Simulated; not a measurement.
# Tl2Se4Al2, a composed functional: a self-consistent calculation at fixed positions

Program: an electronic-structure code (development build), plane waves with its own PAW datasets. The cell is strained, with displaced atoms. It was generated, and needn't be a real material.

## Input

Lengths are in Å, energies in eV and positions fractional. Keys for the starting density, mixing and convergence are left out.

```yaml
crystal:
  lattice:
    - [0.037623, -0.024458, 6.413364]
    - [4.06293, -4.179056, 3.246586]
    - [3.82872, 3.98247, -3.19822]
  atoms:
    - { symbol: Tl, position: [0.25061, 0.01473, 0.026385] }
    - { symbol: Tl, position: [0.621605, 0.060331, 0.950219] }
    - { symbol: Se, position: [0.614118, 0.533114, 0.867548] }
    - { symbol: Se, position: [0.219507, 0.183423, 0.561998] }
    - { symbol: Se, position: [0.31397, 0.526811, 0.179848] }
    - { symbol: Se, position: [0.781161, 0.854528, 0.473814] }
    - { symbol: Al, position: [0.74293, 0.546184, 0.441533] }
    - { symbol: Al, position: [0.277007, 0.436001, 0.47626] }
kpoints:
  mp_grid: { grid: [2, 2, 2], shift: [0, 0, 0] }
magnetization:
  spin_polarized: false
scf:
  occupations: { method: methfessel_paxton, width: 0.0253 }
hamiltonian:
  pseudopotentials: { kind: paw }
  xc:
    exchange: hjs_pbesol
    correlation: pbesol
    exx: { coeff: 0.348, omega: 0.227 }
basis:
  ecutwfc: 420
```

## Result

The hybrid ran on the mesh above. Its free energy and density were then corrected to a 4×3×3 mesh, by adding the change that a PBEsol run showed between the two meshes.

- Free energy: -45546.4319 eV per cell, -5693.3040 eV per atom (its zero depends on the PAW datasets)
- Valence electrons: 96
- k-points at the start of the run: 8
- Spin: not polarised

Electrons near each atom are the smooth valence density's integral over a sphere (radii in Å: Tl 1.40, Se 1.40, Al 1.40). The spheres may overlap, only waves up to 11 Å⁻¹ are summed, and the values aren't ionic charges.

| Atom | Electrons |
|---|---|
| Tl 1 | 11.22 |
| Tl 2 | 11.35 |
| Se 3 | 14.97 |
| Se 4 | 15.32 |
| Se 5 | 15.12 |
| Se 6 | 15.15 |
| Al 7 | 2.16 |
| Al 8 | 2.38 |

Long-wave Fourier components of the smooth valence density, as its integral over the cell times exp(-iG·r), in electrons:

| h k l | d, Å | Re | Im |
|---|---|---|---|
| 0 1 0 | 5.803 | 3.54 | -1.41 |
| 0 0 1 | 5.526 | 5.59 | 1.39 |
| 1 1 -1 | 5.053 | 5.37 | -2.40 |
| 1 0 0 | 5.017 | -18.1 | -6.62 |
| 1 1 0 | 5.004 | -10.4 | 2.28 |
| 1 0 -1 | 4.947 | -6.65 | 1.14 |
| 0 1 -1 | 4.065 | -14.8 | -4.70 |
| 0 1 1 | 3.942 | -0.91 | 3.80 |
| 1 2 -1 | 3.213 | 32.3 | -2.97 |
| 2 1 -1 | 3.206 | 28.6 | 2.62 |
| 1 -1 0 | 3.180 | 28.3 | 3.52 |
| 1 2 0 | 3.170 | -34.5 | 7.05 |
| 1 -1 -1 | 3.132 | -32.1 | -11.2 |
| 1 1 -2 | 3.103 | -24.4 | -7.64 |

This state isn't known to be the ground state.
